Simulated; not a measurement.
# O6Ti2Co2, PBEsol: a self-consistent calculation at fixed positions

Program: an electronic-structure code (development build), plane waves with its own PAW datasets. The cell is a slab in vacuum. It was generated, and needn't be a real material.

## Input

Lengths are in Å, energies in eV and positions fractional. Keys for the starting density, mixing and convergence are left out.

```yaml
crystal:
  lattice:
    - [7.530863, 0.0, 0.0]
    - [0.026084, -5.132264, 0.0]
    - [0.0, 0.0, 19.25722252]
  atoms:
    - { symbol: O, position: [0.229446, 0.322945, 0.55860717] }
    - { symbol: O, position: [0.415642, 0.850727, 0.50165637] }
    - { symbol: O, position: [0.600046, 0.29872, 0.44309839] }
    - { symbol: O, position: [0.316193, 0.181779, 0.44139283] }
    - { symbol: O, position: [0.14439, 0.604621, 0.49701365] }
    - { symbol: O, position: [0.962952, 0.206128, 0.55090778] }
    - { symbol: Ti, position: [0.192478, 0.00488, 0.51999964] }
    - { symbol: Ti, position: [0.359709, 0.499553, 0.48191565] }
    - { symbol: Co, position: [0.867568, 0.483028, 0.48792494] }
    - { symbol: Co, position: [0.692662, 0.017485, 0.52040612] }
kpoints:
  mp_grid: { grid: [3, 4, 1], shift: [0.5, 0.0, 0.0] }
magnetization:
  spin_polarized: false
scf:
  occupations: { method: fermi_dirac }
hamiltonian:
  pseudopotentials: { kind: paw }
  xc: pbesol
efield:
  axis: 3
  dipole_correction: true
basis:
  ecutwfc: 420
```

## Result

- Free energy: -18490.2545 eV per cell, -1849.0254 eV per atom (its zero depends on the PAW datasets)
- Energy extrapolated to zero smearing: -18489.9573 eV per cell
- Valence electrons: 94
- k-points at the start of the run: 7
- Spin: not polarised

Electrons near each atom are the smooth valence density's integral over a sphere (radii in Å: O 0.95, Ti 1.40, Co 1.39). The spheres may overlap, only waves up to 11 Å⁻¹ are summed, and the values aren't ionic charges.

| Atom | Electrons |
|---|---|
| O 1 | 5.63 |
| O 2 | 5.68 |
| O 3 | 5.37 |
| O 4 | 5.60 |
| O 5 | 5.70 |
| O 6 | 5.45 |
| Ti 7 | 11.73 |
| Ti 8 | 12.30 |
| Co 9 | 16.04 |
| Co 10 | 15.88 |

Long-wave Fourier components of the smooth valence density, as the integral over the cell of the density times exp(-iG·r), in electrons:

| h k l | d, Å | Re | Im |
|---|---|---|---|
| 0 0 1 | 19.257 | -91.2 | 0.72 |
| 0 0 2 | 9.629 | 83.2 | -1.44 |
| 1 0 0 | 7.531 | -0.02 | -5.28 |
| 1 0 1 | 7.013 | 0.05 | 8.87 |
| 1 0 -1 | 7.013 | -0.33 | 0.57 |
| 0 0 3 | 6.419 | -71.4 | 2.17 |
| 1 0 2 | 5.932 | 0.34 | -10.7 |
| 1 0 -2 | 5.932 | 0.82 | 4.35 |
| 0 1 0 | 5.132 | -1.40 | -16.5 |
| 0 1 1 | 4.959 | 1.38 | 19.6 |
| 0 1 -1 | 4.959 | 1.50 | 10.4 |
| 1 0 3 | 4.885 | -1.13 | 10.5 |
| 1 0 -3 | 4.885 | -1.25 | -8.53 |
| 0 0 4 | 4.814 | 57.8 | -2.87 |

This state isn't known to be the ground state. Spin polarisation was switched off, and a magnetic state may lie much lower.
